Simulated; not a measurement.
# TiB, a composed functional: a self-consistent calculation at fixed positions

Program: an electronic-structure code (development build), plane waves with its own PAW datasets. The cell is a known structure type with other elements put in, at an estimated volume. It was generated, and needn't be a real material.

## Input

Lengths are in Å, energies in eV and positions fractional. Keys for the starting density, mixing and convergence are left out.

```yaml
crystal:
  lattice:
    - [2.734168, 0.0, 0.0]
    - [0.0, 2.734168, 0.0]
    - [0.0, 0.0, 2.734168]
  atoms:
    - { symbol: Ti, position: [0.5, 0.5, 0.5] }
    - { symbol: B, position: [0.0, 0.0, 0.0] }
kpoints:
  mp_grid: { grid: [4, 4, 4], shift: [0, 0, 0] }
magnetization:
  spin_polarized: false
scf:
  occupations: { method: fermi_dirac }
hamiltonian:
  pseudopotentials: { kind: paw }
  xc:
    exchange: pbe
    correlation: pbe
    exx: { coeff: 0.151, omega: 0.219 }
basis:
  ecutwfc: 420
```

## Result

The hybrid ran on the mesh above. Its free energy and density were then corrected to a 7×7×7 mesh, by adding the change that a PBE run showed between the two meshes.

- Free energy: -2655.2052 eV per cell, -1327.6026 eV per atom (its zero depends on the PAW datasets)
- Valence electrons: 15
- k-points at the start of the run: 10
- Spin: not polarised

Electrons near each atom are the smooth valence density's integral over a sphere (radii in Å: Ti 1.40, B 1.15). The spheres may overlap, only waves up to 11 Å⁻¹ are summed, and the values aren't ionic charges.

| Atom | Electrons |
|---|---|
| Ti 1 | 11.49 |
| B 2 | 2.82 |

Long-wave Fourier components of the smooth valence density, as its integral over the cell times exp(-iG·r), in electrons:

| h k l | d, Å | Re | Im |
|---|---|---|---|
| 0 0 1 | 2.734 | -5.60 | 0.00 |
| 0 1 0 | 2.734 | -5.60 | 0.00 |
| 1 0 0 | 2.734 | -5.60 | 0.00 |
| 0 1 1 | 1.933 | 4.95 | 0.00 |
| 0 1 -1 | 1.933 | 4.95 | 0.00 |
| 1 0 1 | 1.933 | 4.95 | 0.00 |
| 1 0 -1 | 1.933 | 4.95 | 0.00 |
| 1 1 0 | 1.933 | 4.95 | 0.00 |
| 1 -1 0 | 1.933 | 4.95 | 0.00 |
| 1 1 1 | 1.579 | -3.27 | 0.00 |
| 1 1 -1 | 1.579 | -3.27 | 0.00 |
| 1 -1 1 | 1.579 | -3.27 | 0.00 |
| 1 -1 -1 | 1.579 | -3.27 | 0.00 |
| 0 0 2 | 1.367 | 2.47 | 0.00 |

This state isn't known to be the ground state.
